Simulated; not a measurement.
# Cr2Cl4, PBE with spin-orbit coupling: a self-consistent calculation at fixed positions

Program: an electronic-structure code (development build), plane waves with its own PAW datasets. The cell is a known structure type with other elements put in, at an estimated volume. It was generated, and needn't be a real material.

## Input

Lengths are in Å, energies in eV and positions fractional. Keys for the starting density, mixing and convergence are left out.

```yaml
crystal:
  lattice:
    - [3.4824496, -2.01059195, 5.7990827]
    - [-1.7412248, 3.01589289, 0.0]
    - [3.4824496, 2.01059195, -5.7990827]
  atoms:
    - { symbol: Cr, position: [0.0, 0.0, 0.0], spin: 3, spin_axis: [0.49348, -0.28491, 0.82177] }
    - { symbol: Cr, position: [0.5, 0.0, 0.5], spin: 3, spin_axis: [0.49348, -0.28491, 0.82177] }
    - { symbol: Cl, position: [0.0102, 0.5102, 0.2449] }
    - { symbol: Cl, position: [0.5102, 0.5102, 0.7449] }
    - { symbol: Cl, position: [0.4898, 0.4898, 0.2551] }
    - { symbol: Cl, position: [0.9898, 0.4898, 0.7551] }
kpoints:
  mp_grid: { grid: [4, 6, 3], shift: [0.0, 0.0, 0.0] }
magnetization:
  noncollinear: true
  spin_orbit: true
scf:
  occupations: { method: fermi_dirac, width: 0.0323 }
hamiltonian:
  pseudopotentials: { kind: paw_fr }
  xc: pbe
basis:
  ecutwfc: 420
```

## Result

The moments were held by a constraint that the input above leaves out: spin_locking {"lock_directions": true}.

- Free energy: -11078.6816 eV per cell, -1846.4469 eV per atom (its zero depends on the PAW datasets)
- Energy extrapolated to zero smearing: -11078.6677 eV per cell
- Valence electrons: 56
- k-points at the start of the run: 38
- Spin: spinor wavefunctions
- Total spin moment of the cell: about (4.0, -2.3, 6.6) μB

Electrons near each atom are the smooth valence density's integral over a sphere (radii in Å: Cr 1.40, Cl 1.28). The spheres may overlap, only waves up to 11 Å⁻¹ are summed, and the values aren't ionic charges. The spin moments are the program's own, under a smooth weight round each atom that overlaps its neighbours', so an atom can show some of a neighbour's spin and they needn't add up to the total.

| Atom | Electrons | Spin moment (x, y, z), μB |
|---|---|---|
| Cr 1 | 13.25 | 1.62, -0.94, 2.70 |
| Cr 2 | 13.25 | 1.62, -0.94, 2.70 |
| Cl 3 | 6.31 | 0.07, -0.04, 0.11 |
| Cl 4 | 6.31 | 0.07, -0.04, 0.11 |
| Cl 5 | 6.31 | 0.07, -0.04, 0.11 |
| Cl 6 | 6.31 | 0.07, -0.04, 0.11 |

Long-wave Fourier components of the smooth valence density, as the integral over the cell of the density times exp(-iG·r), in electrons:

| h k l | d, Å | Re | Im |
|---|---|---|---|
| 1 0 -1 | 5.799 | 26.7 | 0.00 |
| 1 -1 -1 | 2.972 | 18.2 | 0.00 |
| 1 -1 1 | 2.972 | 18.2 | 0.00 |
| 1 0 1 | 2.972 | 18.2 | 0.00 |
| 2 0 -2 | 2.900 | 5.40 | 0.00 |
| 0 1 0 | 2.849 | 5.19 | 0.00 |
| 0 0 2 | 2.849 | 5.20 | 0.00 |
| 2 -1 0 | 2.849 | 5.19 | 0.00 |
| 2 -1 -2 | 2.478 | 26.4 | 0.00 |
| 0 1 -2 | 2.478 | 26.4 | 0.00 |
| 2 0 0 | 2.478 | 26.4 | 0.00 |
| 1 1 -1 | 2.279 | 13.8 | 0.00 |
| 1 0 -3 | 2.279 | 13.8 | 0.00 |
| 3 -1 -1 | 2.279 | 13.8 | 0.00 |
